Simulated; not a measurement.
# CsHg4As3, PBE: a self-consistent calculation at fixed positions

Program: an electronic-structure code (development build), plane waves with its own PAW datasets. The cell is a known structure type with other elements put in, then strained and with its atoms displaced. It was generated, and needn't be a real material.

## Input

Lengths are in Å, energies in eV and positions fractional. Keys for the starting density, mixing and convergence are left out.

```yaml
crystal:
  lattice:
    - [4.550866, -0.005052, -0.001856]
    - [-0.005052, 4.505128, 0.003356]
    - [-0.004449, 0.008047, 10.841666]
  atoms:
    - { symbol: Cs, position: [0.957481, 0.990043, 0.520884] }
    - { symbol: Hg, position: [0.994188, 0.455852, 0.133683] }
    - { symbol: Hg, position: [0.512376, 0.019088, 0.185622] }
    - { symbol: Hg, position: [0.983743, 0.456045, 0.837728] }
    - { symbol: Hg, position: [0.538806, 0.039919, 0.81611] }
    - { symbol: As, position: [0.455994, 0.53817, 0.283994] }
    - { symbol: As, position: [0.52255, 0.469785, 0.707114] }
    - { symbol: As, position: [0.973152, 0.966896, 0.013408] }
kpoints:
  mp_grid: { grid: [4, 4, 2], shift: [0.5, 0.5, 0.0] }
magnetization:
  spin_polarized: false
scf:
  occupations: { method: fermi_dirac, width: 0.0699 }
  lower_state_search: "off"
hamiltonian:
  pseudopotentials: { kind: paw }
  xc: pbe
basis:
  ecutwfc: 420
```

## Result

- Free energy: -75491.2427 eV per cell, -9436.4053 eV per atom (its zero depends on the PAW datasets)
- Energy extrapolated to zero smearing: -75491.2358 eV per cell
- Valence electrons: 134
- k-points at the start of the run: 16
- Spin: not polarised

Electrons near each atom are the smooth valence density's integral over a sphere (radii in Å: Cs 1.40, Hg 1.40, As 1.40). The spheres may overlap, only waves up to 11 Å⁻¹ are summed, and the values aren't ionic charges.

| Atom | Electrons |
|---|---|
| Cs 1 | 6.69 |
| Hg 2 | 18.68 |
| Hg 3 | 18.72 |
| Hg 4 | 18.64 |
| Hg 5 | 18.76 |
| As 6 | 14.12 |
| As 7 | 14.30 |
| As 8 | 14.05 |

Long-wave Fourier components of the smooth valence density, as its integral over the cell times exp(-iG·r), in electrons:

| h k l | d, Å | Re | Im |
|---|---|---|---|
| 0 0 1 | 10.842 | 37.6 | 1.59 |
| 0 0 2 | 5.421 | -37.1 | -6.53 |
| 1 0 0 | 4.551 | -6.53 | 9.17 |
| 0 1 0 | 4.505 | -6.31 | -11.1 |
| 1 0 -1 | 4.197 | 27.1 | 2.64 |
| 1 0 1 | 4.195 | 10.9 | 5.65 |
| 0 1 1 | 4.162 | 14.3 | -7.38 |
| 0 1 -1 | 4.158 | -0.42 | -2.82 |
| 0 0 3 | 3.614 | -30.7 | -6.68 |
| 1 0 -2 | 3.487 | 43.9 | 3.45 |
| 1 0 2 | 3.484 | 44.3 | -2.47 |
| 0 1 2 | 3.467 | 21.3 | 7.10 |
| 0 1 -2 | 3.462 | 22.9 | 7.83 |
| 1 -1 0 | 3.205 | -19.1 | 6.82 |

This state isn't known to be the ground state.
